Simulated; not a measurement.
# Ba4Te4, r2SCAN: a self-consistent calculation at fixed positions

Program: an electronic-structure code (development build), plane waves with its own PAW datasets. The cell is strained, with displaced atoms. It was generated, and needn't be a real material.

## Input

Lengths are in Å, energies in eV and positions fractional. Keys for the starting density, mixing and convergence are left out.

```yaml
crystal:
  lattice:
    - [-3.480304, 6.731801, 3.565736]
    - [3.326542, -3.283293, 6.812497]
    - [3.335815, 3.293438, 0.000436]
  atoms:
    - { symbol: Ba, position: [0.981031, 0.961537, 0.036498] }
    - { symbol: Ba, position: [0.98148, 0.518057, 0.536053] }
    - { symbol: Ba, position: [0.476395, 0.772403, 0.804929] }
    - { symbol: Ba, position: [0.514071, 0.263474, 0.231246] }
    - { symbol: Te, position: [0.245244, 0.366673, 0.886011] }
    - { symbol: Te, position: [0.259794, 0.881723, 0.359636] }
    - { symbol: Te, position: [0.79023, 0.145373, 0.57278] }
    - { symbol: Te, position: [0.770496, 0.604944, 0.160604] }
kpoints:
  mp_grid: { grid: [3, 3, 4], shift: [0.0, 0.5, 0.5] }
magnetization:
  spin_polarized: false
scf:
  occupations: { method: fermi_dirac }
  lower_state_search: "off"
hamiltonian:
  pseudopotentials: { kind: paw }
  xc: r2scan
basis:
  ecutwfc: 500
```

## Result

- Free energy: -51851.7635 eV per cell, -6481.4704 eV per atom (its zero depends on the PAW datasets)
- Energy extrapolated to zero smearing: -51851.7635 eV per cell
- Valence electrons: 104
- k-points at the start of the run: 18
- Spin: not polarised

Electrons near each atom are the smooth valence density's integral over a sphere (radii in Å: Ba 1.40, Te 1.40). The spheres may overlap, only waves up to 11 Å⁻¹ are summed, and the values aren't ionic charges.

| Atom | Electrons |
|---|---|
| Ba 1 | 7.41 |
| Ba 2 | 7.45 |
| Ba 3 | 7.39 |
| Ba 4 | 7.37 |
| Te 5 | 14.22 |
| Te 6 | 14.34 |
| Te 7 | 14.28 |
| Te 8 | 14.37 |

Long-wave Fourier components of the smooth valence density, as its integral over the cell times exp(-iG·r), in electrons:

| h k l | d, Å | Re | Im |
|---|---|---|---|
| 0 1 0 | 8.177 | -1.45 | -0.86 |
| 1 0 0 | 7.984 | 5.20 | 0.84 |
| 1 -1 0 | 6.170 | -3.44 | -3.87 |
| 1 1 0 | 5.343 | 1.79 | -3.62 |
| 0 0 1 | 4.510 | -0.43 | -6.85 |
| 1 0 1 | 4.485 | 1.24 | -4.79 |
| 0 2 0 | 4.088 | -0.71 | 4.27 |
| 0 1 1 | 4.028 | -0.40 | 0.31 |
| 2 0 0 | 3.992 | -24.9 | 12.5 |
| 1 -1 1 | 3.991 | -3.13 | -0.61 |
| 1 1 1 | 3.876 | -26.1 | 0.74 |
| 0 1 -1 | 3.874 | -24.7 | 4.18 |
| 1 -2 0 | 3.870 | -26.2 | 7.23 |
| 2 -1 0 | 3.808 | 3.58 | -0.63 |

This state isn't known to be the ground state.
